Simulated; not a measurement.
# Cu2B2Lu2, PBE: a self-consistent calculation at fixed positions

Program: an electronic-structure code (development build), plane waves with its own PAW datasets. The cell is a known structure type with other elements put in, then strained and with its atoms displaced. It was generated, and needn't be a real material.

## Input

Lengths are in Å, energies in eV and positions fractional. Keys for the starting density, mixing and convergence are left out.

```yaml
crystal:
  lattice:
    - [3.938039, 0.02049, 0.010576]
    - [-1.951274, 3.453094, 0.000313]
    - [0.018803, 0.011499, 7.079366]
  atoms:
    - { symbol: Cu, position: [0.351205, 0.677134, 0.253923] }
    - { symbol: Cu, position: [0.68543, 0.34223, 0.746617] }
    - { symbol: B, position: [0.348783, 0.684414, 0.741471] }
    - { symbol: B, position: [0.683212, 0.3376, 0.242425] }
    - { symbol: Lu, position: [0.01022, 0.002579, 0.000123] }
    - { symbol: Lu, position: [0.989312, 0.982226, 0.496984] }
kpoints:
  mp_grid: { grid: [5, 5, 3], shift: [0.0, 0.0, 0.5] }
magnetization:
  spin_polarized: false
scf:
  occupations: { method: fermi_dirac }
  lower_state_search: "off"
hamiltonian:
  pseudopotentials: { kind: paw }
  xc: pbe
basis:
  ecutwfc: 420
```

## Result

- Free energy: -43027.6120 eV per cell, -7171.2687 eV per atom (its zero depends on the PAW datasets)
- Energy extrapolated to zero smearing: -43027.5400 eV per cell
- Valence electrons: 94
- k-points at the start of the run: 38
- Spin: not polarised

Electrons near each atom are the smooth valence density's integral over a sphere (radii in Å: Cu 1.40, B 1.15, Lu 1.40). The spheres may overlap, only waves up to 11 Å⁻¹ are summed, and the values aren't ionic charges.

| Atom | Electrons |
|---|---|
| Cu 1 | 18.70 |
| Cu 2 | 18.68 |
| B 3 | 2.51 |
| B 4 | 2.52 |
| Lu 5 | 22.74 |
| Lu 6 | 22.78 |

Long-wave Fourier components of the smooth valence density, as its integral over the cell times exp(-iG·r), in electrons:

| h k l | d, Å | Re | Im |
|---|---|---|---|
| 0 0 1 | 7.079 | -0.84 | -0.45 |
| 0 0 2 | 3.540 | 2.87 | 0.42 |
| 0 1 0 | 3.463 | 20.1 | 2.83 |
| 1 0 0 | 3.438 | 20.0 | 2.01 |
| 1 -1 0 | 3.408 | 19.4 | -0.80 |
| 0 1 1 | 3.115 | 23.5 | -4.17 |
| 0 1 -1 | 3.107 | -22.6 | -0.71 |
| 1 0 1 | 3.101 | -22.6 | 0.19 |
| 1 0 -1 | 3.085 | 23.2 | -4.49 |
| 1 -1 1 | 3.075 | 23.2 | -1.90 |
| 1 -1 -1 | 3.067 | -22.6 | 1.39 |
| 0 1 2 | 2.479 | 42.8 | 1.23 |
| 1 0 2 | 2.474 | 44.9 | -1.09 |
| 0 1 -2 | 2.471 | 44.9 | -0.07 |

This state isn't known to be the ground state.
